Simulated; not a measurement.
# Pt2Sb2, PBE: a self-consistent calculation at fixed positions

Program: an electronic-structure code (development build), plane waves with its own PAW datasets. The cell matches entry 9008912 of the Crystallography Open Database, at 0.990 times its volume per atom.

## Input

Lengths are in Å, energies in eV and positions fractional. Keys for the starting density, mixing and convergence are left out.

```yaml
crystal:
  lattice:
    - [2.058116, 3.564757, 0.0]
    - [-2.058116, 3.564757, 0.0]
    - [0.0, 0.0, 5.453758]
  atoms:
    - { symbol: Pt, position: [0.0, 0.0, 0.0] }
    - { symbol: Pt, position: [0.0, 0.0, 0.5] }
    - { symbol: Sb, position: [0.33333, 0.33334, 0.25] }
    - { symbol: Sb, position: [0.66666, 0.66667, 0.75] }
kpoints:
  mp_grid: { grid: [5, 5, 4], shift: [0.0, 0.0, 0.5] }
magnetization:
  spin_polarized: false
scf:
  occupations: { method: fermi_dirac }
  lower_state_search: "off"
hamiltonian:
  pseudopotentials: { kind: paw }
  xc: pbe
basis:
  ecutwfc: 420
```

## Result

- Free energy: -38016.4578 eV per cell, -9504.1144 eV per atom (its zero depends on the PAW datasets)
- Energy extrapolated to zero smearing: -38016.4288 eV per cell
- Valence electrons: 66
- k-points at the start of the run: 10
- Spin: not polarised

Electrons near each atom are the smooth valence density's integral over a sphere (radii in Å: Pt 1.40, Sb 1.40). The spheres may overlap, only waves up to 11 Å⁻¹ are summed, and the values aren't ionic charges.

| Atom | Electrons |
|---|---|
| Pt 1 | 17.20 |
| Pt 2 | 17.20 |
| Sb 3 | 13.21 |
| Sb 4 | 13.21 |

Long-wave Fourier components of the smooth valence density, as its integral over the cell times exp(-iG·r), in electrons:

| h k l | d, Å | Re | Im |
|---|---|---|---|
| 0 1 0 | 3.565 | 14.9 | 0.00 |
| 1 0 0 | 3.565 | 14.9 | 0.00 |
| 1 1 0 | 3.565 | 14.9 | 0.00 |
| 0 1 1 | 2.984 | -15.2 | 0.00 |
| 0 1 -1 | 2.984 | 15.2 | 0.00 |
| 1 0 1 | 2.984 | -15.2 | 0.00 |
| 1 0 -1 | 2.984 | 15.2 | 0.00 |
| 1 1 1 | 2.984 | 15.2 | 0.00 |
| 1 1 -1 | 2.984 | -15.2 | 0.00 |
| 0 0 2 | 2.727 | 3.59 | 0.00 |
| 0 1 2 | 2.166 | 21.0 | 0.00 |
| 0 1 -2 | 2.166 | 21.0 | 0.00 |
| 1 0 2 | 2.166 | 21.0 | 0.00 |
| 1 0 -2 | 2.166 | 21.0 | 0.00 |

This state isn't known to be the ground state.
